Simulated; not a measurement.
# Ge2Cr2Nd, a composed functional: a self-consistent calculation at fixed positions

Program: an electronic-structure code (development build), plane waves with its own PAW datasets. The cell is a known structure type with other elements put in, at an estimated volume. It was generated, and needn't be a real material.

## Input

Lengths are in Å, energies in eV and positions fractional. Keys for the starting density, mixing and convergence are left out.

```yaml
crystal:
  lattice:
    - [0.0, 4.3236059, 0.0]
    - [4.3236059, 0.0, 0.0]
    - [2.16180244, 2.16180244, -5.02157547]
  atoms:
    - { symbol: Ge, position: [0.375, 0.375, 0.25] }
    - { symbol: Ge, position: [0.625, 0.625, 0.75] }
    - { symbol: Cr, position: [0.75, 0.25, 0.5] }
    - { symbol: Cr, position: [0.25, 0.75, 0.5] }
    - { symbol: Nd, position: [0.0, 0.0, 0.0] }
kpoints:
  mp_grid: { grid: [5, 5, 4], shift: [0.5, 0.5, 0.5] }
magnetization:
  spin_polarized: false
scf:
  occupations: { method: fermi_dirac, width: 0.1335 }
  lower_state_search: standard
hamiltonian:
  pseudopotentials: { kind: paw }
  xc: { exchange: r2scan, correlation: pbe }
basis:
  ecutwfc: 500
```

## Result

- Free energy: -22710.7403 eV per cell, -4542.1481 eV per atom (its zero depends on the PAW datasets)
- Energy extrapolated to zero smearing: -22710.3362 eV per cell
- Valence electrons: 70
- k-points at the start of the run: 50 (the crystal's symmetry wasn't imposed)
- Spin: not polarised

Electrons near each atom are the smooth valence density's integral over a sphere (radii in Å: Ge 1.40, Cr 1.40, Nd 1.40). The spheres may overlap, only waves up to 11 Å⁻¹ are summed, and the values aren't ionic charges.

| Atom | Electrons |
|---|---|
| Ge 1 | 13.29 |
| Ge 2 | 13.29 |
| Cr 3 | 13.39 |
| Cr 4 | 13.39 |
| Nd 5 | 11.45 |

Long-wave Fourier components of the smooth valence density, as its integral over the cell times exp(-iG·r), in electrons:

| h k l | d, Å | Re | Im |
|---|---|---|---|
| 0 0 1 | 5.022 | -13.7 | 0.00 |
| 0 1 0 | 3.971 | -7.04 | 0.00 |
| 1 0 0 | 3.971 | -7.04 | 0.00 |
| 0 1 1 | 3.971 | -7.04 | 0.00 |
| 1 0 1 | 3.971 | -7.04 | 0.00 |
| 1 -1 0 | 3.057 | 7.31 | 0.00 |
| 1 1 1 | 3.057 | 7.30 | 0.00 |
| 0 1 -1 | 2.647 | 18.2 | 0.00 |
| 1 0 -1 | 2.647 | 18.2 | 0.00 |
| 0 1 2 | 2.647 | 18.2 | 0.00 |
| 1 0 2 | 2.647 | 18.2 | 0.00 |
| 1 1 0 | 2.611 | 22.2 | 0.00 |
| 1 -1 1 | 2.611 | 22.2 | 0.00 |
| 1 -1 -1 | 2.611 | 22.2 | 0.00 |

This state isn't known to be the ground state.
